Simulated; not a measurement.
# Rh2Ga2Dy, a composed functional: a self-consistent calculation at fixed positions

Program: an electronic-structure code (development build), plane waves with its own PAW datasets. The cell is a known structure type with other elements put in, then strained and with its atoms displaced. It was generated, and needn't be a real material.

## Input

Lengths are in Å, energies in eV and positions fractional. Keys for the starting density, mixing and convergence are left out.

```yaml
crystal:
  lattice:
    - [0.004333, 4.158766, -0.010397]
    - [4.112876, 0.004333, 0.006877]
    - [2.050113, 2.094387, -5.081684]
  atoms:
    - { symbol: Rh, position: [0.729618, 0.225521, 0.507192] }
    - { symbol: Rh, position: [0.268608, 0.734559, 0.463941] }
    - { symbol: Ga, position: [0.406625, 0.371824, 0.271076] }
    - { symbol: Ga, position: [0.614785, 0.607991, 0.784636] }
    - { symbol: Dy, position: [0.963087, 0.949231, 0.030704] }
kpoints:
  mp_grid: { grid: [5, 5, 4], shift: [0.5, 0.0, 0.0] }
magnetization:
  spin_polarized: false
scf:
  occupations: { method: fermi_dirac }
  lower_state_search: "off"
hamiltonian:
  pseudopotentials: { kind: paw }
  xc:
    exchange: { pbe: { weight: 1.0, kappa: 0.486, mu: 0.1886 } }
    correlation: pbesol
basis:
  ecutwfc: 420
```

## Result

- Free energy: -30871.1435 eV per cell, -6174.2287 eV per atom (its zero depends on the PAW datasets)
- Energy extrapolated to zero smearing: -30870.7272 eV per cell
- Valence electrons: 80
- k-points at the start of the run: 51
- Spin: not polarised

Electrons near each atom are the smooth valence density's integral over a sphere (radii in Å: Rh 1.40, Ga 1.40, Dy 1.40). The spheres may overlap, only waves up to 11 Å⁻¹ are summed, and the values aren't ionic charges.

| Atom | Electrons |
|---|---|
| Rh 1 | 16.50 |
| Rh 2 | 16.55 |
| Ga 3 | 13.10 |
| Ga 4 | 12.32 |
| Dy 5 | 17.90 |

Long-wave Fourier components of the smooth valence density, as its integral over the cell times exp(-iG·r), in electrons:

| h k l | d, Å | Re | Im |
|---|---|---|---|
| 0 0 1 | 5.080 | -11.2 | -5.96 |
| 1 0 1 | 3.856 | 1.61 | 3.72 |
| 1 0 0 | 3.842 | -5.06 | 4.49 |
| 0 1 0 | 3.817 | -0.37 | 3.76 |
| 0 1 1 | 3.808 | 2.90 | 4.06 |
| 1 1 1 | 2.927 | 8.67 | -3.48 |
| 1 -1 0 | 2.921 | 9.37 | -0.91 |
| 1 0 2 | 2.632 | 25.4 | -6.25 |
| 1 0 -1 | 2.620 | 24.8 | 5.33 |
| 0 1 -1 | 2.619 | 17.3 | 8.01 |
| 0 1 2 | 2.610 | 17.9 | -5.33 |
| 0 0 2 | 2.540 | 12.0 | 4.66 |
| 1 -1 1 | 2.539 | 28.2 | -3.37 |
| 1 1 2 | 2.538 | 26.8 | 7.94 |

This state isn't known to be the ground state.
